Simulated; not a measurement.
# Ga2Y, r2SCAN: a self-consistent calculation at fixed positions

Program: an electronic-structure code (development build), plane waves with its own PAW datasets. The cell is strained, with displaced atoms. It was generated, and needn't be a real material.

## Input

Lengths are in Å, energies in eV and positions fractional. Keys for the starting density, mixing and convergence are left out.

```yaml
crystal:
  lattice:
    - [4.281214, -0.000622, -0.016245]
    - [-2.141146, 3.645476, 0.004049]
    - [-0.015837, -0.004586, 4.158718]
  atoms:
    - { symbol: Ga, position: [0.327859, 0.68163, 0.439114] }
    - { symbol: Ga, position: [0.670718, 0.321377, 0.470184] }
    - { symbol: "Y", position: [0.990838, 0.992145, 0.979134] }
kpoints:
  mp_grid: { grid: [5, 5, 4], shift: [0.0, 0.5, 0.0] }
magnetization:
  spin_polarized: false
scf:
  occupations: { method: fermi_dirac }
  lower_state_search: "off"
hamiltonian:
  pseudopotentials: { kind: paw }
  xc: r2scan
basis:
  ecutwfc: 500
```

## Result

- Free energy: -11442.4548 eV per cell, -3814.1516 eV per atom (its zero depends on the PAW datasets)
- Energy extrapolated to zero smearing: -11442.4329 eV per cell
- Valence electrons: 37
- k-points at the start of the run: 51
- Spin: not polarised

Electrons near each atom are the smooth valence density's integral over a sphere (radii in Å: Ga 1.40, Y 1.40). The spheres may overlap, only waves up to 11 Å⁻¹ are summed, and the values aren't ionic charges.

| Atom | Electrons |
|---|---|
| Ga 1 | 12.34 |
| Ga 2 | 12.33 |
| Y 3 | 8.75 |

Long-wave Fourier components of the smooth valence density, as the integral over the cell of the density times exp(-iG·r), in electrons:

| h k l | d, Å | Re | Im |
|---|---|---|---|
| 0 0 1 | 4.159 | -13.1 | -5.00 |
| 1 -1 0 | 3.692 | -5.69 | -0.12 |
| 1 0 0 | 3.691 | -3.24 | 0.33 |
| 0 1 0 | 3.645 | -2.27 | 0.40 |
| 1 0 -1 | 2.771 | 14.0 | -3.04 |
| 1 -1 -1 | 2.768 | 13.3 | -2.97 |
| 1 -1 1 | 2.754 | 15.7 | 4.08 |
| 1 0 1 | 2.750 | 11.0 | 2.78 |
| 0 1 -1 | 2.744 | 10.2 | -2.06 |
| 0 1 1 | 2.738 | 13.1 | 3.23 |
| 2 -1 0 | 2.141 | 17.6 | 0.48 |
| 1 -2 0 | 2.114 | 17.2 | 0.20 |
| 1 1 0 | 2.113 | 17.5 | 0.27 |
| 0 0 2 | 2.079 | 14.7 | 8.31 |

This state isn't known to be the ground state.
